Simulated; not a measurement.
# Cl6Ga8Br2, a composed functional: a self-consistent calculation at fixed positions

Program: an electronic-structure code (development build), plane waves with its own PAW datasets. The cell is a known structure type with other elements put in, then strained and with its atoms displaced. It was generated, and needn't be a real material.

## Input

Lengths are in Å, energies in eV and positions fractional. Keys for the starting density, mixing and convergence are left out.

```yaml
crystal:
  lattice:
    - [-3.925375, 3.86382, 5.39703]
    - [3.952209, -3.852216, 5.408014]
    - [3.952858, 3.879699, -5.38866]
  atoms:
    - { symbol: Cl, position: [0.253691, 0.241568, 0.995299] }
    - { symbol: Cl, position: [0.723275, 0.729344, 0.979346] }
    - { symbol: Cl, position: [0.684022, 0.855761, 0.506638] }
    - { symbol: Cl, position: [0.833451, 0.335328, 0.179435] }
    - { symbol: Cl, position: [0.318158, 0.157741, 0.466509] }
    - { symbol: Cl, position: [0.154012, 0.675285, 0.800969] }
    - { symbol: Ga, position: [0.32469, 0.590228, 0.524684] }
    - { symbol: Ga, position: [0.561845, 0.051389, 0.203207] }
    - { symbol: Ga, position: [0.044215, 0.844062, 0.467361] }
    - { symbol: Ga, position: [0.854652, 0.333548, 0.783178] }
    - { symbol: Ga, position: [0.130698, 0.645287, 0.193278] }
    - { symbol: Ga, position: [0.960968, 0.149632, 0.517123] }
    - { symbol: Ga, position: [0.439706, 0.969694, 0.7882] }
    - { symbol: Ga, position: [0.659188, 0.453797, 0.511228] }
    - { symbol: Br, position: [0.014803, 0.989017, 0.998348] }
    - { symbol: Br, position: [0.554655, 0.522969, 0.029546] }
kpoints:
  mp_grid: { grid: [3, 3, 3], shift: [0.5, 0.5, 0.5] }
magnetization:
  spin_polarized: false
scf:
  occupations: { method: fermi_dirac }
  lower_state_search: "off"
hamiltonian:
  pseudopotentials: { kind: paw }
  xc: { exchange: r2scan, correlation: pbe }
total_charge: -2
basis:
  ecutwfc: 500
```

## Result

- Free energy: -42386.2089 eV per cell, -2649.1381 eV per atom (its zero depends on the PAW datasets)
- Energy extrapolated to zero smearing: -42386.0732 eV per cell
- Valence electrons: 162
- k-points at the start of the run: 14
- Spin: not polarised

Electrons near each atom are the smooth valence density's integral over a sphere (radii in Å: Cl 1.28, Ga 1.40, Br 1.40). The spheres may overlap, only waves up to 11 Å⁻¹ are summed, and the values aren't ionic charges.

| Atom | Electrons |
|---|---|
| Cl 1 | 6.25 |
| Cl 2 | 6.30 |
| Cl 3 | 6.25 |
| Cl 4 | 6.25 |
| Cl 5 | 6.24 |
| Cl 6 | 6.23 |
| Ga 7 | 11.91 |
| Ga 8 | 11.88 |
| Ga 9 | 12.12 |
| Ga 10 | 12.03 |
| Ga 11 | 12.04 |
| Ga 12 | 12.06 |
| Ga 13 | 11.96 |
| Ga 14 | 11.81 |
| Br 15 | 6.24 |
| Br 16 | 6.26 |

Long-wave Fourier components of the smooth valence density, as its integral over the cell times exp(-iG·r), in electrons:

| h k l | d, Å | Re | Im |
|---|---|---|---|
| 0 1 0 | 6.395 | 2.79 | 1.89 |
| 1 0 -1 | 6.365 | -4.79 | 2.89 |
| 1 0 0 | 6.300 | 5.21 | 1.39 |
| 0 1 -1 | 6.288 | -3.17 | -0.94 |
| 0 0 1 | 5.551 | -17.7 | 1.35 |
| 1 -1 0 | 5.512 | -18.9 | -3.55 |
| 1 1 -1 | 5.402 | -52.1 | -3.38 |
| 1 -1 -1 | 3.952 | -6.11 | -1.46 |
| 1 1 0 | 3.881 | 15.8 | -2.59 |
| 1 -1 1 | 3.872 | -14.5 | -3.63 |
| 0 2 -1 | 3.862 | 14.5 | 0.54 |
| 1 1 -2 | 3.862 | 19.3 | 0.98 |
| 2 0 -1 | 3.855 | 25.5 | -0.68 |
| 0 1 1 | 3.361 | 6.23 | -2.34 |

This state isn't known to be the ground state.
